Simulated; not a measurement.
# Pd2Cl4, CAM-B3LYP: a self-consistent calculation at fixed positions

Program: an electronic-structure code (development build), plane waves with its own PAW datasets. The cell matches entry 1010447 of the Crystallography Open Database, at 1.039 times its volume per atom.

## Input

Lengths are in Å, energies in eV and positions fractional. Keys for the starting density, mixing and convergence are left out.

```yaml
crystal:
  lattice:
    - [3.858435, 0.0, 0.0]
    - [0.0, 3.38246, 0.0]
    - [0.0, 0.0, 11.139838]
  atoms:
    - { symbol: Pd, position: [0.0, 0.5, 0.0], spin: 1.0 }
    - { symbol: Pd, position: [0.5, 0.0, 0.5], spin: 1.0 }
    - { symbol: Cl, position: [0.173, 0.0, 0.132], spin: 0.0 }
    - { symbol: Cl, position: [0.327, 0.5, 0.632], spin: 0.0 }
    - { symbol: Cl, position: [0.673, 0.5, 0.368], spin: 0.0 }
    - { symbol: Cl, position: [0.827, 0.0, 0.868], spin: 0.0 }
kpoints:
  mp_grid: { grid: [3, 3, 1], shift: [0, 0, 0] }
magnetization:
  spin_polarized: true
scf:
  occupations: { method: fermi_dirac }
hamiltonian:
  pseudopotentials: { kind: paw }
  xc: cam_b3lyp
basis:
  ecutwfc: 420
```

## Result

The hybrid ran on the mesh above. Its free energy and density were then corrected to a 5×5×2 mesh, by adding the change that a BLYP run showed between the two meshes.

- Free energy: -18324.7107 eV per cell, -3054.1184 eV per atom (its zero depends on the PAW datasets)
- Valence electrons: 64
- k-points at the start of the run: 4
- Spin: collinear, with every site's spin moment under 0.01 μB

Electrons near each atom are the smooth valence density's integral over a sphere (radii in Å: Pd 1.40, Cl 1.28). The spheres may overlap, only waves up to 11 Å⁻¹ are summed, and the values aren't ionic charges.

| Atom | Electrons |
|---|---|
| Pd 1 | 17.28 |
| Pd 2 | 17.28 |
| Cl 3 | 6.26 |
| Cl 4 | 6.26 |
| Cl 5 | 6.26 |
| Cl 6 | 6.26 |

Long-wave Fourier components of the smooth valence density, as its integral over the cell times exp(-iG·r), in electrons:

| h k l | d, Å | Re | Im |
|---|---|---|---|
| 0 0 2 | 5.570 | 29.1 | 0.00 |
| 1 0 1 | 3.646 | 31.6 | 0.00 |
| 1 0 -1 | 3.646 | 31.6 | 0.00 |
| 0 1 1 | 3.237 | -14.0 | 0.00 |
| 0 1 -1 | 3.237 | -14.0 | 0.00 |
| 1 0 2 | 3.172 | -12.9 | 0.00 |
| 1 0 -2 | 3.172 | 12.9 | 0.00 |
| 0 0 4 | 2.785 | 9.59 | 0.00 |
| 1 0 3 | 2.675 | 16.7 | 0.00 |
| 1 0 -3 | 2.675 | 16.7 | 0.00 |
| 1 1 0 | 2.543 | -15.1 | 0.00 |
| 1 -1 0 | 2.543 | -15.1 | 0.00 |
| 0 1 3 | 2.501 | -28.0 | 0.00 |
| 0 1 -3 | 2.501 | -28.0 | 0.00 |

This state isn't known to be the ground state.
